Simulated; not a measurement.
# Cl4Se4Nb2, r2SCAN: a self-consistent calculation at fixed positions

Program: an electronic-structure code (development build), plane waves with its own PAW datasets. The cell is strained, with displaced atoms. It was generated, and needn't be a real material.

## Input

Lengths are in Å, energies in eV and positions fractional. Keys for the starting density, mixing and convergence are left out.

```yaml
crystal:
  lattice:
    - [6.518555, 0.0104, -0.017773]
    - [-3.245478, 5.750791, -0.003363]
    - [-2.728966, 1.781227, 6.567649]
  atoms:
    - { symbol: Cl, position: [0.571639, 0.349647, 0.212716] }
    - { symbol: Cl, position: [0.425193, 0.646507, 0.775696] }
    - { symbol: Se, position: [0.914331, 0.099695, 0.66911] }
    - { symbol: Se, position: [0.091286, 0.906248, 0.326653] }
    - { symbol: Cl, position: [0.166632, 0.515638, 0.225048] }
    - { symbol: Cl, position: [0.841693, 0.49037, 0.789777] }
    - { symbol: Se, position: [0.263117, 0.045645, 0.845876] }
    - { symbol: Se, position: [0.726158, 0.94812, 0.147772] }
    - { symbol: Nb, position: [0.129286, 0.258833, 0.003575] }
    - { symbol: Nb, position: [0.87971, 0.738862, 0.000894] }
kpoints:
  mp_grid: { grid: [3, 3, 3], shift: [0.5, 0.0, 0.0] }
magnetization:
  spin_polarized: false
scf:
  occupations: { method: fermi_dirac, width: 0.0846 }
  lower_state_search: "off"
hamiltonian:
  pseudopotentials: { kind: paw }
  xc: r2scan
basis:
  ecutwfc: 500
```

## Result

- Free energy: -35384.9355 eV per cell, -3538.4935 eV per atom (its zero depends on the PAW datasets)
- Energy extrapolated to zero smearing: -35384.9350 eV per cell
- Valence electrons: 118
- k-points at the start of the run: 14
- Spin: not polarised

Electrons near each atom are the smooth valence density's integral over a sphere (radii in Å: Cl 1.28, Se 1.40, Nb 1.40). The spheres may overlap, only waves up to 11 Å⁻¹ are summed, and the values aren't ionic charges.

| Atom | Electrons |
|---|---|
| Cl 1 | 6.25 |
| Cl 2 | 6.22 |
| Se 3 | 15.10 |
| Se 4 | 15.09 |
| Cl 5 | 6.24 |
| Cl 6 | 6.26 |
| Se 7 | 15.11 |
| Se 8 | 15.04 |
| Nb 9 | 11.18 |
| Nb 10 | 11.20 |

Long-wave Fourier components of the smooth valence density, as its integral over the cell times exp(-iG·r), in electrons:

| h k l | d, Å | Re | Im |
|---|---|---|---|
| 0 0 1 | 6.564 | 29.9 | -0.17 |
| 0 1 0 | 5.557 | 30.2 | 0.23 |
| 1 0 0 | 5.535 | 31.0 | -1.20 |
| 1 -1 -1 | 5.318 | 12.4 | -1.23 |
| 1 -1 0 | 5.071 | 24.8 | -0.32 |
| 0 1 1 | 4.920 | 12.4 | 0.45 |
| 1 0 -1 | 4.800 | -4.55 | -0.18 |
| 1 0 1 | 3.826 | 4.51 | 1.16 |
| 0 1 -1 | 3.783 | -11.3 | 0.45 |
| 1 -1 -2 | 3.575 | -33.1 | 1.15 |
| 1 -1 1 | 3.355 | 6.03 | -0.68 |
| 1 1 0 | 3.312 | 6.34 | -0.77 |
| 1 -2 -1 | 3.296 | 2.92 | 1.36 |
| 0 0 2 | 3.282 | -19.7 | -0.89 |

This state isn't known to be the ground state.
